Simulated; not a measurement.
# Na4O8In4, a composed functional: a self-consistent calculation at fixed positions

Program: an electronic-structure code (development build), plane waves with its own PAW datasets. The cell is a known structure type with other elements put in, at an estimated volume. It was generated, and needn't be a real material.

## Input

Lengths are in Å, energies in eV and positions fractional. Keys for the starting density, mixing and convergence are left out.

```yaml
crystal:
  lattice:
    - [5.715159, 0.0, 0.0]
    - [0.0, 7.490622, 0.0]
    - [0.0, 0.0, 5.50726]
  atoms:
    - { symbol: Na, position: [0.5659, 0.8769, 0.0111] }
    - { symbol: Na, position: [0.4341, 0.1231, 0.5111] }
    - { symbol: Na, position: [0.9341, 0.3769, 0.5111] }
    - { symbol: Na, position: [0.0659, 0.6231, 0.0111] }
    - { symbol: O, position: [0.3847, 0.1649, 0.08] }
    - { symbol: O, position: [0.6153, 0.8351, 0.58] }
    - { symbol: O, position: [0.1153, 0.6649, 0.58] }
    - { symbol: O, position: [0.8847, 0.3351, 0.08] }
    - { symbol: O, position: [0.9636, 0.9136, 0.1584] }
    - { symbol: O, position: [0.0364, 0.0864, 0.6584] }
    - { symbol: O, position: [0.5364, 0.4136, 0.6584] }
    - { symbol: O, position: [0.4636, 0.5864, 0.1584] }
    - { symbol: In, position: [0.0633, 0.126, 0.0] }
    - { symbol: In, position: [0.9367, 0.874, 0.5] }
    - { symbol: In, position: [0.4367, 0.626, 0.5] }
    - { symbol: In, position: [0.5633, 0.374, 0.0] }
kpoints:
  mp_grid: { grid: [3, 3, 3], shift: [0.0, 0.0, 0.5] }
magnetization:
  spin_polarized: false
scf:
  occupations: { method: cold, width: 0.0572 }
  lower_state_search: "off"
hamiltonian:
  pseudopotentials: { kind: paw }
  xc: { exchange: { rpw86: 0.24, pbe: 0.76 }, correlation: vwn5 }
basis:
  ecutwfc: 420
```

## Result

- Free energy: -33278.4462 eV per cell, -2079.9029 eV per atom (its zero depends on the PAW datasets)
- Energy extrapolated to zero smearing: -33278.4462 eV per cell
- Valence electrons: 136
- k-points at the start of the run: 8
- Spin: not polarised

Electrons near each atom are the smooth valence density's integral over a sphere (radii in Å: Na 1.40, O 0.95, In 1.40). The spheres may overlap, only waves up to 11 Å⁻¹ are summed, and the values aren't ionic charges.

| Atom | Electrons |
|---|---|
| Na 1 | 8.34 |
| Na 2 | 8.34 |
| Na 3 | 8.34 |
| Na 4 | 8.34 |
| O 5 | 5.83 |
| O 6 | 5.83 |
| O 7 | 5.83 |
| O 8 | 5.83 |
| O 9 | 5.85 |
| O 10 | 5.85 |
| O 11 | 5.85 |
| O 12 | 5.85 |
| In 13 | 12.56 |
| In 14 | 12.56 |
| In 15 | 12.56 |
| In 16 | 12.56 |

Long-wave Fourier components of the smooth valence density, as the integral over the cell of the density times exp(-iG·r), in electrons:

| h k l | d, Å | Re | Im |
|---|---|---|---|
| 1 1 0 | 4.544 | 15.4 | 0.00 |
| 1 -1 0 | 4.544 | 15.4 | 0.00 |
| 0 1 1 | 4.437 | 1.89 | -16.8 |
| 0 1 -1 | 4.437 | -1.89 | -16.8 |
| 0 2 0 | 3.745 | -0.07 | 0.00 |
| 1 1 1 | 3.505 | 0.60 | -4.88 |
| 1 1 -1 | 3.505 | -0.60 | -4.88 |
| 1 -1 1 | 3.505 | 0.60 | -4.88 |
| 1 -1 -1 | 3.505 | -0.60 | -4.88 |
| 1 2 0 | 3.133 | -38.1 | 0.00 |
| 1 -2 0 | 3.133 | 38.1 | 0.00 |
| 2 0 0 | 2.858 | 56.3 | 0.00 |
| 0 0 2 | 2.754 | 55.7 | -34.4 |
| 1 2 1 | 2.723 | 16.4 | -30.9 |

This state isn't known to be the ground state.
